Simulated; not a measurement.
# S4CdAl2, a composed functional: a self-consistent calculation at fixed positions

Program: an electronic-structure code (development build), plane waves with its own PAW datasets. The cell matches entry 1537364 of the Crystallography Open Database, at 0.985 times its volume per atom.

## Input

Lengths are in Å, energies in eV and positions fractional. Keys for the starting density, mixing and convergence are left out.

```yaml
crystal:
  lattice:
    - [-2.76811204, 2.76811204, 5.13424088]
    - [2.76811204, -2.76811204, 5.13424088]
    - [2.76811204, 2.76811204, -5.13424088]
  atoms:
    - { symbol: S, position: [0.37, 0.38, 0.49] }
    - { symbol: S, position: [0.62, 0.11, 0.99] }
    - { symbol: S, position: [0.89, 0.88, 0.51] }
    - { symbol: S, position: [0.12, 0.63, 0.01] }
    - { symbol: Cd, position: [0.5, 0.5, 0.0] }
    - { symbol: Al, position: [0.75, 0.25, 0.5] }
    - { symbol: Al, position: [0.0, 0.0, 0.0] }
kpoints:
  mp_grid: { grid: [4, 4, 5], shift: [0.0, 0.0, 0.5] }
magnetization:
  spin_polarized: false
scf:
  occupations: { method: fermi_dirac }
  lower_state_search: "off"
hamiltonian:
  pseudopotentials: { kind: paw }
  xc:
    exchange: { pbe: { weight: 1.0, kappa: 0.488, mu: 0.2185 } }
    correlation: pbe
basis:
  ecutwfc: 420
```

## Result

- Free energy: -12910.7271 eV per cell, -1844.3896 eV per atom (its zero depends on the PAW datasets)
- Energy extrapolated to zero smearing: -12910.7271 eV per cell
- Valence electrons: 50
- k-points at the start of the run: 42
- Spin: not polarised

Electrons near each atom are the smooth valence density's integral over a sphere (radii in Å: S 1.32, Cd 1.40, Al 1.40). The spheres may overlap, only waves up to 11 Å⁻¹ are summed, and the values aren't ionic charges.

| Atom | Electrons |
|---|---|
| S 1 | 5.42 |
| S 2 | 5.42 |
| S 3 | 5.42 |
| S 4 | 5.42 |
| Cd 5 | 19.02 |
| Al 6 | 2.22 |
| Al 7 | 2.23 |

Long-wave Fourier components of the smooth valence density, as its integral over the cell times exp(-iG·r), in electrons:

| h k l | d, Å | Re | Im |
|---|---|---|---|
| 1 1 -1 | 5.134 | 15.9 | 0.00 |
| 0 1 0 | 4.873 | -15.0 | -1.02 |
| 0 1 -1 | 4.873 | -15.0 | 1.02 |
| 1 0 0 | 4.873 | -15.0 | 1.02 |
| 1 0 -1 | 4.873 | -15.0 | -1.02 |
| 0 0 1 | 3.915 | 15.4 | 0.00 |
| 1 -1 0 | 3.915 | 15.4 | 0.00 |
| 0 2 -1 | 3.113 | 14.8 | -11.3 |
| 1 1 0 | 3.113 | 14.8 | 11.3 |
| 1 1 -2 | 3.113 | 14.8 | 11.3 |
| 2 0 -1 | 3.113 | 14.8 | -11.3 |
| 1 2 -2 | 2.911 | -13.1 | -0.44 |
| 1 2 -1 | 2.911 | -13.1 | 0.44 |
| 2 1 -2 | 2.911 | -13.1 | 0.44 |

This state isn't known to be the ground state.
